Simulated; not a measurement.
# Ca3NP, a composed functional: a self-consistent calculation at fixed positions

Program: an electronic-structure code (development build), plane waves with its own PAW datasets. The cell is strained, with displaced atoms. It was generated, and needn't be a real material.

## Input

Lengths are in Å, energies in eV and positions fractional. Keys for the starting density, mixing and convergence are left out.

```yaml
crystal:
  lattice:
    - [4.777994, 0.140666, -0.098775]
    - [0.140666, 4.765182, -0.061265]
    - [-0.098775, -0.061265, 4.652451]
  atoms:
    - { symbol: Ca, position: [0.008624, 0.501972, 0.476713] }
    - { symbol: Ca, position: [0.501155, 0.999851, 0.501316] }
    - { symbol: Ca, position: [0.486062, 0.519139, 0.986908] }
    - { symbol: "N", position: [0.511585, 0.495588, 0.485206] }
    - { symbol: P, position: [0.004563, 0.009558, 0.995866] }
kpoints:
  mp_grid: { grid: [4, 4, 4], shift: [0.0, 0.5, 0.5] }
magnetization:
  spin_polarized: false
scf:
  occupations: { method: methfessel_paxton, width: 0.114 }
  lower_state_search: "off"
hamiltonian:
  pseudopotentials: { kind: paw }
  xc: { exchange: r2scan, correlation: pbesol }
basis:
  ecutwfc: 500
```

## Result

- Free energy: -6629.1916 eV per cell, -1325.8383 eV per atom (its zero depends on the PAW datasets)
- Energy extrapolated to zero smearing: -6629.1916 eV per cell
- Valence electrons: 40
- k-points at the start of the run: 32
- Spin: not polarised

Electrons near each atom are the smooth valence density's integral over a sphere (radii in Å: Ca 1.40, N 1.02, P 1.39). The spheres may overlap, only waves up to 11 Å⁻¹ are summed, and the values aren't ionic charges.

| Atom | Electrons |
|---|---|
| Ca 1 | 8.52 |
| Ca 2 | 8.53 |
| Ca 3 | 8.58 |
| N 4 | 4.90 |
| P 5 | 4.35 |

Long-wave Fourier components of the smooth valence density, as its integral over the cell times exp(-iG·r), in electrons:

| h k l | d, Å | Re | Im |
|---|---|---|---|
| 1 0 0 | 4.769 | -8.61 | -0.78 |
| 0 1 0 | 4.758 | -8.59 | 0.66 |
| 0 0 1 | 4.648 | -8.53 | -0.76 |
| 1 1 0 | 3.470 | 0.39 | -0.16 |
| 1 0 -1 | 3.399 | 0.36 | 0.40 |
| 0 1 -1 | 3.366 | 0.28 | -0.26 |
| 0 1 1 | 3.285 | 0.06 | 1.48 |
| 1 -1 0 | 3.274 | -0.01 | 1.21 |
| 1 0 1 | 3.263 | 0.22 | -1.59 |
| 1 1 -1 | 2.846 | 14.1 | -1.45 |
| 1 1 1 | 2.720 | 13.6 | 0.35 |
| 1 -1 -1 | 2.691 | 13.4 | 0.31 |
| 1 -1 1 | 2.663 | 13.0 | 1.98 |
| 2 0 0 | 2.384 | 17.0 | -0.20 |

This state isn't known to be the ground state.
